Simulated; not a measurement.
# Sr2Pd2Pb2, r2SCAN: a self-consistent calculation at fixed positions

Program: an electronic-structure code (development build), plane waves with its own PAW datasets. The cell is a known structure type with other elements put in, at an estimated volume. It was generated, and needn't be a real material.

## Input

Lengths are in Å, energies in eV and positions fractional. Keys for the starting density, mixing and convergence are left out.

```yaml
crystal:
  lattice:
    - [2.328025, 4.032255, 0.0]
    - [-2.328025, 4.032255, 0.0]
    - [0.0, 0.0, 8.425556]
  atoms:
    - { symbol: Sr, position: [0.3333, 0.3334, 0.25] }
    - { symbol: Sr, position: [0.6666, 0.6667, 0.75] }
    - { symbol: Pd, position: [0.0, 0.0, 0.0], spin: 1.0 }
    - { symbol: Pd, position: [0.0, 0.0, 0.5], spin: 1.0 }
    - { symbol: Pb, position: [0.3333, 0.3334, 0.75] }
    - { symbol: Pb, position: [0.6666, 0.6667, 0.25] }
kpoints:
  mp_grid: { grid: [5, 5, 2], shift: [0.0, 0.0, 0.5] }
magnetization:
  spin_polarized: true
scf:
  occupations: { method: fermi_dirac }
hamiltonian:
  pseudopotentials: { kind: paw }
  xc: r2scan
basis:
  ecutwfc: 500
```

## Result

- Free energy: -44919.5226 eV per cell, -7486.5871 eV per atom (its zero depends on the PAW datasets)
- Energy extrapolated to zero smearing: -44919.4299 eV per cell
- Valence electrons: 84
- k-points at the start of the run: 9
- Spin: collinear, with every site's spin moment under 0.01 μB

Electrons near each atom are the smooth valence density's integral over a sphere (radii in Å: Sr 1.40, Pd 1.40, Pb 1.40). The spheres may overlap, only waves up to 11 Å⁻¹ are summed, and the values aren't ionic charges.

| Atom | Electrons |
|---|---|
| Sr 1 | 8.33 |
| Sr 2 | 8.33 |
| Pd 3 | 17.07 |
| Pd 4 | 17.07 |
| Pb 5 | 12.26 |
| Pb 6 | 12.26 |

Long-wave Fourier components of the smooth valence density, as its integral over the cell times exp(-iG·r), in electrons:

| h k l | d, Å | Re | Im |
|---|---|---|---|
| 0 0 2 | 4.213 | -3.95 | 0.00 |
| 0 1 0 | 4.032 | 12.4 | 0.01 |
| 1 0 0 | 4.032 | 12.4 | -0.01 |
| 1 1 0 | 4.032 | 12.4 | 0.00 |
| 0 1 1 | 3.637 | 5.74 | 0.00 |
| 0 1 -1 | 3.637 | -5.74 | 0.00 |
| 1 0 1 | 3.637 | 5.74 | 0.00 |
| 1 0 -1 | 3.637 | -5.74 | 0.00 |
| 1 1 1 | 3.637 | -5.74 | 0.00 |
| 1 1 -1 | 3.637 | 5.74 | 0.00 |
| 0 1 2 | 2.913 | 34.5 | 0.00 |
| 0 1 -2 | 2.913 | 34.5 | 0.00 |
| 1 0 2 | 2.913 | 34.5 | 0.00 |
| 1 0 -2 | 2.913 | 34.5 | 0.00 |

This state isn't known to be the ground state.
